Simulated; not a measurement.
# Fe2Rb2Cl6, a composed functional: a self-consistent calculation at fixed positions

Program: an electronic-structure code (development build), plane waves with its own PAW datasets. The cell is a known structure type with other elements put in, at an estimated volume. It was generated, and needn't be a real material.

## Input

Lengths are in Å, energies in eV and positions fractional. Keys for the starting density, mixing and convergence are left out.

```yaml
crystal:
  lattice:
    - [3.52649393, 6.1080636, 0.0]
    - [-3.52649393, 6.1080636, 0.0]
    - [0.0, 0.0, 6.02434568]
  atoms:
    - { symbol: Fe, position: [0.0, 0.0, 0.0] }
    - { symbol: Fe, position: [0.0, 0.0, 0.5] }
    - { symbol: Rb, position: [0.3333, 0.3334, 0.75] }
    - { symbol: Rb, position: [0.6666, 0.6667, 0.25] }
    - { symbol: Cl, position: [0.157, 0.686, 0.25] }
    - { symbol: Cl, position: [0.314, 0.843, 0.75] }
    - { symbol: Cl, position: [0.157, 0.157, 0.25] }
    - { symbol: Cl, position: [0.843, 0.314, 0.75] }
    - { symbol: Cl, position: [0.686, 0.157, 0.25] }
    - { symbol: Cl, position: [0.843, 0.843, 0.75] }
kpoints:
  mp_grid: { grid: [3, 3, 3], shift: [0.0, 0.0, 0.0] }
magnetization:
  spin_polarized: false
scf:
  occupations: { method: gaussian, width: 0.0904 }
  lower_state_search: "off"
hamiltonian:
  pseudopotentials: { kind: paw }
  xc: { exchange: { b88: 0.48, pbe: 0.52 }, correlation: pbe }
basis:
  ecutwfc: 420
```

## Result

- Free energy: -22012.9271 eV per cell, -2201.2927 eV per atom (its zero depends on the PAW datasets)
- Energy extrapolated to zero smearing: -22012.9210 eV per cell
- Valence electrons: 92
- k-points at the start of the run: 8
- Spin: not polarised

Electrons near each atom are the smooth valence density's integral over a sphere (radii in Å: Fe 1.40, Rb 1.40, Cl 1.28). The spheres may overlap, only waves up to 11 Å⁻¹ are summed, and the values aren't ionic charges.

| Atom | Electrons |
|---|---|
| Fe 1 | 15.45 |
| Fe 2 | 15.45 |
| Rb 3 | 7.44 |
| Rb 4 | 7.44 |
| Cl 5 | 6.21 |
| Cl 6 | 6.21 |
| Cl 7 | 6.21 |
| Cl 8 | 6.21 |
| Cl 9 | 6.21 |
| Cl 10 | 6.21 |

Long-wave Fourier components of the smooth valence density, as its integral over the cell times exp(-iG·r), in electrons:

| h k l | d, Å | Re | Im |
|---|---|---|---|
| 0 1 0 | 6.108 | 30.4 | 0.00 |
| 1 0 0 | 6.108 | 30.4 | 0.00 |
| 1 1 0 | 6.108 | 30.4 | 0.00 |
| 0 1 1 | 4.289 | 2.64 | 0.00 |
| 0 1 -1 | 4.289 | -2.64 | 0.00 |
| 1 0 1 | 4.289 | 2.64 | 0.00 |
| 1 0 -1 | 4.289 | -2.64 | 0.00 |
| 1 1 1 | 4.289 | -2.64 | 0.00 |
| 1 1 -1 | 4.289 | 2.64 | 0.00 |
| 1 -1 0 | 3.526 | 26.2 | 0.01 |
| 1 2 0 | 3.526 | 26.2 | 0.00 |
| 2 1 0 | 3.526 | 26.2 | 0.00 |
| 0 2 0 | 3.054 | 8.15 | 0.00 |
| 2 0 0 | 3.054 | 8.15 | 0.00 |

This state isn't known to be the ground state.
